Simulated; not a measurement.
# CaH, a composed functional: a self-consistent calculation at fixed positions

Program: an electronic-structure code (development build), plane waves with its own PAW datasets. The cell is a known structure type with other elements put in, at an estimated volume. It was generated, and needn't be a real material.

## Input

Lengths are in Å, energies in eV and positions fractional. Keys for the starting density, mixing and convergence are left out.

```yaml
crystal:
  lattice:
    - [0.0, 2.565087, 2.565087]
    - [2.565087, 0.0, 2.565087]
    - [2.565087, 2.565087, 0.0]
  atoms:
    - { symbol: Ca, position: [0.0, 0.0, 0.0] }
    - { symbol: H, position: [0.5, 0.5, 0.5] }
kpoints:
  mp_grid: { grid: [6, 6, 6], shift: [0.0, 0.0, 0.0] }
magnetization:
  spin_polarized: false
scf:
  occupations: { method: fermi_dirac, width: 0.0511 }
  lower_state_search: "off"
hamiltonian:
  pseudopotentials: { kind: paw }
  xc: { exchange: { rpbe: 0.48, pbe: 0.52 }, correlation: pbe }
basis:
  ecutwfc: 420
```

## Result

- Free energy: -1835.1823 eV per cell, -917.5911 eV per atom (its zero depends on the PAW datasets)
- Energy extrapolated to zero smearing: -1835.1757 eV per cell
- Valence electrons: 11
- k-points at the start of the run: 16
- Spin: not polarised

Electrons near each atom are the smooth valence density's integral over a sphere (radii in Å: Ca 1.40, H 0.66). The spheres may overlap, only waves up to 11 Å⁻¹ are summed, and the values aren't ionic charges.

| Atom | Electrons |
|---|---|
| Ca 1 | 8.50 |
| H 2 | 0.61 |

Long-wave Fourier components of the smooth valence density, as its integral over the cell times exp(-iG·r), in electrons:

| h k l | d, Å | Re | Im |
|---|---|---|---|
| 0 0 1 | 2.962 | 4.82 | 0.00 |
| 0 1 0 | 2.962 | 4.82 | 0.00 |
| 1 0 0 | 2.962 | 4.82 | 0.00 |
| 1 1 1 | 2.962 | 4.82 | 0.00 |
| 0 1 1 | 2.565 | 5.52 | 0.00 |
| 1 0 1 | 2.565 | 5.52 | 0.00 |
| 1 1 0 | 2.565 | 5.52 | 0.00 |
| 0 1 -1 | 1.814 | 3.43 | 0.00 |
| 1 0 -1 | 1.814 | 3.43 | 0.00 |
| 1 1 2 | 1.814 | 3.43 | 0.00 |
| 1 2 1 | 1.814 | 3.43 | 0.00 |
| 1 -1 0 | 1.814 | 3.43 | 0.00 |
| 2 1 1 | 1.814 | 3.43 | 0.00 |
| 0 1 2 | 1.547 | 1.92 | 0.00 |

This state isn't known to be the ground state.
